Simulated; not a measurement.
# IrF6Ba, a composed functional: a self-consistent calculation at fixed positions

Program: an electronic-structure code (development build), plane waves with its own PAW datasets. The cell is a slab in vacuum. It was generated, and needn't be a real material.

## Input

Lengths are in Å, energies in eV and positions fractional. Keys for the starting density, mixing and convergence are left out.

```yaml
crystal:
  lattice:
    - [4.81461, 0.0, 0.0]
    - [-0.644545, 4.762391, 0.0]
    - [0.0, 0.0, 21.27451531]
  atoms:
    - { symbol: Ir, position: [0.948625, 0.952965, 0.44985694] }
    - { symbol: F, position: [0.206159, 0.282934, 0.43602422] }
    - { symbol: F, position: [0.839062, 0.160119, 0.52276718] }
    - { symbol: F, position: [0.239619, 0.84299, 0.50227953] }
    - { symbol: F, position: [0.704059, 0.610868, 0.4649377] }
    - { symbol: F, position: [0.914042, 0.617877, 0.60046093] }
    - { symbol: F, position: [0.662372, 0.05816, 0.39953907] }
    - { symbol: Ba, position: [0.38641, 0.37525, 0.56152017] }
kpoints:
  mp_grid: { grid: [4, 4, 1], shift: [0.5, 0.5, 0.0] }
magnetization:
  spin_polarized: false
scf:
  occupations: { method: methfessel_paxton, width: 0.0194 }
  lower_state_search: "off"
hamiltonian:
  pseudopotentials: { kind: paw }
  xc: { exchange: b88, correlation: vwn5 }
efield:
  axis: 3
  dipole_correction: true
basis:
  ecutwfc: 420
```

## Result

- Free energy: -23019.7579 eV per cell, -2877.4697 eV per atom (its zero depends on the PAW datasets)
- Energy extrapolated to zero smearing: -23019.7572 eV per cell
- Valence electrons: 69
- k-points at the start of the run: 8
- Spin: not polarised

Electrons near each atom are the smooth valence density's integral over a sphere (radii in Å: Ir 1.40, F 0.96, Ba 1.40). The spheres may overlap, only waves up to 11 Å⁻¹ are summed, and the values aren't ionic charges.

| Atom | Electrons |
|---|---|
| Ir 1 | 16.44 |
| F 2 | 6.73 |
| F 3 | 6.71 |
| F 4 | 6.77 |
| F 5 | 6.73 |
| F 6 | 6.66 |
| F 7 | 6.71 |
| Ba 8 | 7.30 |

Long-wave Fourier components of the smooth valence density, as its integral over the cell times exp(-iG·r), in electrons:

| h k l | d, Å | Re | Im |
|---|---|---|---|
| 0 0 1 | 21.274 | -63.3 | -4.72 |
| 0 0 2 | 10.637 | 48.1 | 8.96 |
| 0 0 3 | 7.091 | -28.2 | -12.2 |
| 0 0 4 | 5.319 | 9.57 | 14.0 |
| 1 0 0 | 4.771 | 13.9 | 8.14 |
| 0 1 0 | 4.762 | 9.98 | -0.55 |
| 1 0 1 | 4.655 | -10.8 | -6.57 |
| 1 0 -1 | 4.655 | -15.1 | -6.95 |
| 0 1 1 | 4.647 | -11.8 | -9.35 |
| 0 1 -1 | 4.647 | -7.42 | 10.1 |
| 1 0 2 | 4.353 | 6.74 | 4.09 |
| 1 0 -2 | 4.353 | 14.1 | 2.43 |
| 0 1 2 | 4.347 | 11.5 | 16.2 |
| 0 1 -2 | 4.347 | 5.71 | -15.7 |

This state isn't known to be the ground state.
